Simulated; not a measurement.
# Be2O2, PBE: a self-consistent calculation at fixed positions

Program: an electronic-structure code (development build), plane waves with its own PAW datasets. The cell matches entry 1010526 of the Crystallography Open Database, at 0.999 times its volume per atom.

## Input

Lengths are in Å, energies in eV and positions fractional. Keys for the starting density, mixing and convergence are left out.

```yaml
crystal:
  lattice:
    - [1.346566, 2.332318, 0.0]
    - [-1.346566, 2.332318, 0.0]
    - [0.0, 0.0, 4.391585]
  atoms:
    - { symbol: Be, position: [0.3333, 0.3334, 0.5] }
    - { symbol: Be, position: [0.6666, 0.6667, 0.0] }
    - { symbol: O, position: [0.3333, 0.3334, 0.875] }
    - { symbol: O, position: [0.6666, 0.6667, 0.375] }
kpoints:
  mp_grid: { grid: [8, 8, 4], shift: [0.0, 0.0, 0.0] }
magnetization:
  spin_polarized: false
scf:
  occupations: { method: fermi_dirac }
  lower_state_search: "off"
hamiltonian:
  pseudopotentials: { kind: paw }
  xc: pbe
basis:
  ecutwfc: 420
```

## Result

- Free energy: -1326.4016 eV per cell, -331.6004 eV per atom (its zero depends on the PAW datasets)
- Energy extrapolated to zero smearing: -1326.4016 eV per cell
- Valence electrons: 16
- k-points at the start of the run: 63
- Spin: not polarised

Electrons near each atom are the smooth valence density's integral over a sphere (radii in Å: Be 1.31, O 0.95). The spheres may overlap, only waves up to 11 Å⁻¹ are summed, and the values aren't ionic charges.

| Atom | Electrons |
|---|---|
| Be 1 | 4.43 |
| Be 2 | 4.43 |
| O 3 | 5.94 |
| O 4 | 5.94 |

Long-wave Fourier components of the smooth valence density, as its integral over the cell times exp(-iG·r), in electrons:

| h k l | d, Å | Re | Im |
|---|---|---|---|
| 0 1 0 | 2.332 | -3.99 | 0.00 |
| 1 0 0 | 2.332 | -3.99 | 0.00 |
| 1 1 0 | 2.332 | -3.98 | 0.00 |
| 0 0 2 | 2.196 | 0.37 | 7.00 |
| 0 1 1 | 2.060 | 3.95 | -3.71 |
| 0 1 -1 | 2.060 | -3.95 | -3.71 |
| 1 0 1 | 2.060 | 3.95 | -3.71 |
| 1 0 -1 | 2.060 | -3.95 | -3.71 |
| 1 1 1 | 2.060 | -3.95 | 3.71 |
| 1 1 -1 | 2.060 | 3.95 | 3.71 |
| 0 1 2 | 1.599 | 0.00 | -2.08 |
| 0 1 -2 | 1.599 | 0.00 | 2.08 |
| 1 0 2 | 1.599 | 0.00 | -2.08 |
| 1 0 -2 | 1.599 | 0.00 | 2.08 |

This state isn't known to be the ground state.
